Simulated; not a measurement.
# Bi2Ag2K4, r2SCAN: a self-consistent calculation at fixed positions

Program: an electronic-structure code (development build), plane waves with its own PAW datasets. The cell matches entry 7209319 of the Crystallography Open Database, at 1.035 times its volume per atom.

## Input

Lengths are in Å, energies in eV and positions fractional. Keys for the starting density, mixing and convergence are left out.

```yaml
crystal:
  lattice:
    - [5.341256, 4.23861, 0.0]
    - [5.341256, -4.23861, 0.0]
    - [0.0, 0.0, -6.403437]
  atoms:
    - { symbol: Bi, position: [0.2302, 0.7698, 0.75] }
    - { symbol: Bi, position: [0.7698, 0.2302, 0.25] }
    - { symbol: Ag, position: [0.496, 0.496, 0.0] }
    - { symbol: Ag, position: [0.504, 0.504, 0.5] }
    - { symbol: K, position: [0.678, 0.976, 0.737] }
    - { symbol: K, position: [0.322, 0.024, 0.237] }
    - { symbol: K, position: [0.976, 0.678, 0.263] }
    - { symbol: K, position: [0.024, 0.322, 0.763] }
kpoints:
  mp_grid: { grid: [3, 3, 3], shift: [0.5, 0.5, 0.0] }
magnetization:
  spin_polarized: false
scf:
  occupations: { method: fermi_dirac }
  lower_state_search: "off"
hamiltonian:
  pseudopotentials: { kind: paw }
  xc: r2scan
basis:
  ecutwfc: 500
```

## Result

- Free energy: -46203.2748 eV per cell, -5775.4094 eV per atom (its zero depends on the PAW datasets)
- Energy extrapolated to zero smearing: -46203.2746 eV per cell
- Valence electrons: 104
- k-points at the start of the run: 8
- Spin: not polarised

Electrons near each atom are the smooth valence density's integral over a sphere (radii in Å: Bi 1.40, Ag 1.40, K 1.40). The spheres may overlap, only waves up to 11 Å⁻¹ are summed, and the values aren't ionic charges.

| Atom | Electrons |
|---|---|
| Bi 1 | 12.96 |
| Bi 2 | 12.96 |
| Ag 3 | 18.02 |
| Ag 4 | 18.02 |
| K 5 | 7.83 |
| K 6 | 7.83 |
| K 7 | 7.83 |
| K 8 | 7.83 |

Long-wave Fourier components of the smooth valence density, as its integral over the cell times exp(-iG·r), in electrons:

| h k l | d, Å | Re | Im |
|---|---|---|---|
| 0 1 0 | 6.640 | -23.0 | 0.00 |
| 1 0 0 | 6.640 | -23.0 | 0.00 |
| 1 1 0 | 5.341 | 41.3 | 0.00 |
| 0 1 1 | 4.609 | -12.5 | -1.94 |
| 0 1 -1 | 4.609 | 12.5 | -1.94 |
| 1 0 1 | 4.609 | 12.5 | -1.94 |
| 1 0 -1 | 4.609 | -12.5 | -1.94 |
| 1 -1 0 | 4.239 | 2.04 | 0.00 |
| 1 1 1 | 4.102 | 0.00 | -0.18 |
| 1 1 -1 | 4.102 | 0.00 | -0.18 |
| 1 -1 1 | 3.534 | -17.1 | 0.00 |
| 1 -1 -1 | 3.534 | 17.1 | 0.00 |
| 0 2 0 | 3.320 | 13.8 | 0.00 |
| 2 0 0 | 3.320 | 13.8 | 0.00 |

This state isn't known to be the ground state.
